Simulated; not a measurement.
# NiZnCdO2, r2SCAN: a self-consistent calculation at fixed positions

Program: an electronic-structure code (development build), plane waves with its own PAW datasets. The cell is a crystal's, with a point defect. It was generated, and needn't be a real material.

## Input

Lengths are in Å, energies in eV and positions fractional. Keys for the starting density, mixing and convergence are left out.

```yaml
crystal:
  lattice:
    - [3.050321, -0.01069, -0.031674]
    - [-1.534418, 2.497671, 0.048559]
    - [-1.615156, 0.939796, 7.923945]
  atoms:
    - { symbol: Ni, position: [0.971301, 0.987316, 0.000393] }
    - { symbol: Zn, position: [0.233989, 0.78606, 0.647573] }
    - { symbol: Cd, position: [0.789194, 0.211625, 0.358565] }
    - { symbol: O, position: [0.372193, 0.612556, 0.124113] }
    - { symbol: O, position: [0.603494, 0.351079, 0.868671] }
kpoints:
  mp_grid: { grid: [7, 7, 3], shift: [0.5, 0.0, 0.5] }
magnetization:
  spin_polarized: false
scf:
  occupations: { method: fermi_dirac, width: 0.1006 }
  lower_state_search: "off"
hamiltonian:
  pseudopotentials: { kind: paw }
  xc: r2scan
basis:
  ecutwfc: 500
```

## Result

- Free energy: -18574.0397 eV per cell, -3714.8079 eV per atom (its zero depends on the PAW datasets)
- Energy extrapolated to zero smearing: -18573.9896 eV per cell
- Valence electrons: 62
- k-points at the start of the run: 74
- Spin: not polarised

Electrons near each atom are the smooth valence density's integral over a sphere (radii in Å: Ni 1.38, Zn 1.40, Cd 1.40, O 0.95). The spheres may overlap, only waves up to 11 Å⁻¹ are summed, and the values aren't ionic charges.

| Atom | Electrons |
|---|---|
| Ni 1 | 18.22 |
| Zn 2 | 11.04 |
| Cd 3 | 18.80 |
| O 4 | 5.67 |
| O 5 | 5.63 |

Long-wave Fourier components of the smooth valence density, as its integral over the cell times exp(-iG·r), in electrons:

| h k l | d, Å | Re | Im |
|---|---|---|---|
| 0 0 1 | 7.894 | 6.59 | -5.36 |
| 0 0 2 | 3.947 | 8.90 | 6.02 |
| 0 0 3 | 2.631 | 24.6 | -3.33 |
| 1 -1 -1 | 2.603 | 11.6 | -2.87 |
| 1 0 0 | 2.577 | 10.1 | 5.75 |
| 1 0 -1 | 2.536 | -5.39 | 1.16 |
| 1 -1 0 | 2.531 | -5.14 | 4.32 |
| 0 1 0 | 2.471 | 11.4 | -3.55 |
| 0 1 1 | 2.451 | -4.68 | 2.88 |
| 1 -1 -2 | 2.416 | 15.9 | 4.56 |
| 1 0 1 | 2.372 | 16.3 | -2.59 |
| 1 0 -2 | 2.279 | 32.5 | 0.23 |
| 0 1 -1 | 2.275 | 15.5 | 3.42 |
| 1 -1 1 | 2.255 | 32.1 | 1.23 |

This state isn't known to be the ground state.
